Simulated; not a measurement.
# Mg2In4S8, a composed functional: a self-consistent calculation at fixed positions

Program: an electronic-structure code (development build), plane waves with its own PAW datasets. The cell matches entry 9012321 of the Crystallography Open Database, at 0.989 times its volume per atom.

## Input

Lengths are in Å, energies in eV and positions fractional. Keys for the starting density, mixing and convergence are left out.

```yaml
crystal:
  lattice:
    - [0.0, 5.324076, 5.324076]
    - [5.324076, 0.0, 5.324076]
    - [5.324076, 5.324076, 0.0]
  atoms:
    - { symbol: Mg, position: [0.0, 0.0, 0.0] }
    - { symbol: Mg, position: [0.25, 0.25, 0.25] }
    - { symbol: In, position: [0.625, 0.625, 0.625] }
    - { symbol: In, position: [0.125, 0.625, 0.625] }
    - { symbol: In, position: [0.625, 0.625, 0.125] }
    - { symbol: In, position: [0.625, 0.125, 0.625] }
    - { symbol: S, position: [0.384, 0.384, 0.384] }
    - { symbol: S, position: [0.402, 0.866, 0.866] }
    - { symbol: S, position: [0.384, 0.384, 0.848] }
    - { symbol: S, position: [0.866, 0.402, 0.866] }
    - { symbol: S, position: [0.848, 0.384, 0.384] }
    - { symbol: S, position: [0.866, 0.866, 0.866] }
    - { symbol: S, position: [0.384, 0.848, 0.384] }
    - { symbol: S, position: [0.866, 0.866, 0.402] }
kpoints:
  mp_grid: { grid: [3, 3, 3], shift: [0.0, 0.0, 0.0] }
magnetization:
  spin_polarized: false
scf:
  occupations: { method: fermi_dirac, width: 0.0176 }
  lower_state_search: "off"
hamiltonian:
  pseudopotentials: { kind: paw }
  xc: { exchange: { pbe: 0.32, slater: 0.68 }, correlation: vwn5 }
basis:
  ecutwfc: 420
```

## Result

- Free energy: -33002.9091 eV per cell, -2357.3507 eV per atom (its zero depends on the PAW datasets)
- Energy extrapolated to zero smearing: -33002.9091 eV per cell
- Valence electrons: 120
- k-points at the start of the run: 4
- Spin: not polarised

Electrons near each atom are the smooth valence density's integral over a sphere (radii in Å: Mg 1.40, In 1.40, S 1.32). The spheres may overlap, only waves up to 11 Å⁻¹ are summed, and the values aren't ionic charges.

| Atom | Electrons |
|---|---|
| Mg 1 | 9.04 |
| Mg 2 | 9.04 |
| In 3 | 11.54 |
| In 4 | 11.54 |
| In 5 | 11.54 |
| In 6 | 11.54 |
| S 7 | 5.42 |
| S 8 | 5.42 |
| S 9 | 5.42 |
| S 10 | 5.42 |
| S 11 | 5.42 |
| S 12 | 5.42 |
| S 13 | 5.42 |
| S 14 | 5.42 |

Long-wave Fourier components of the smooth valence density, as its integral over the cell times exp(-iG·r), in electrons:

| h k l | d, Å | Re | Im |
|---|---|---|---|
| 0 0 1 | 6.148 | -9.18 | 9.18 |
| 0 1 0 | 6.148 | -9.18 | 9.18 |
| 1 0 0 | 6.148 | -9.18 | 9.18 |
| 1 1 1 | 6.148 | -9.18 | -9.18 |
| 1 2 1 | 3.765 | 15.7 | 0.00 |
| 2 1 1 | 3.765 | 15.7 | 0.00 |
| 0 1 -1 | 3.765 | 15.7 | 0.00 |
| 1 0 -1 | 3.765 | 15.7 | 0.00 |
| 1 1 2 | 3.765 | 15.7 | 0.00 |
| 1 -1 0 | 3.765 | 15.7 | 0.00 |
| 0 1 2 | 3.211 | 18.1 | 18.1 |
| 0 2 1 | 3.211 | 18.1 | 18.1 |
| 1 0 2 | 3.211 | 18.1 | 18.1 |
| 1 2 2 | 3.211 | 18.1 | -18.1 |

This state isn't known to be the ground state.
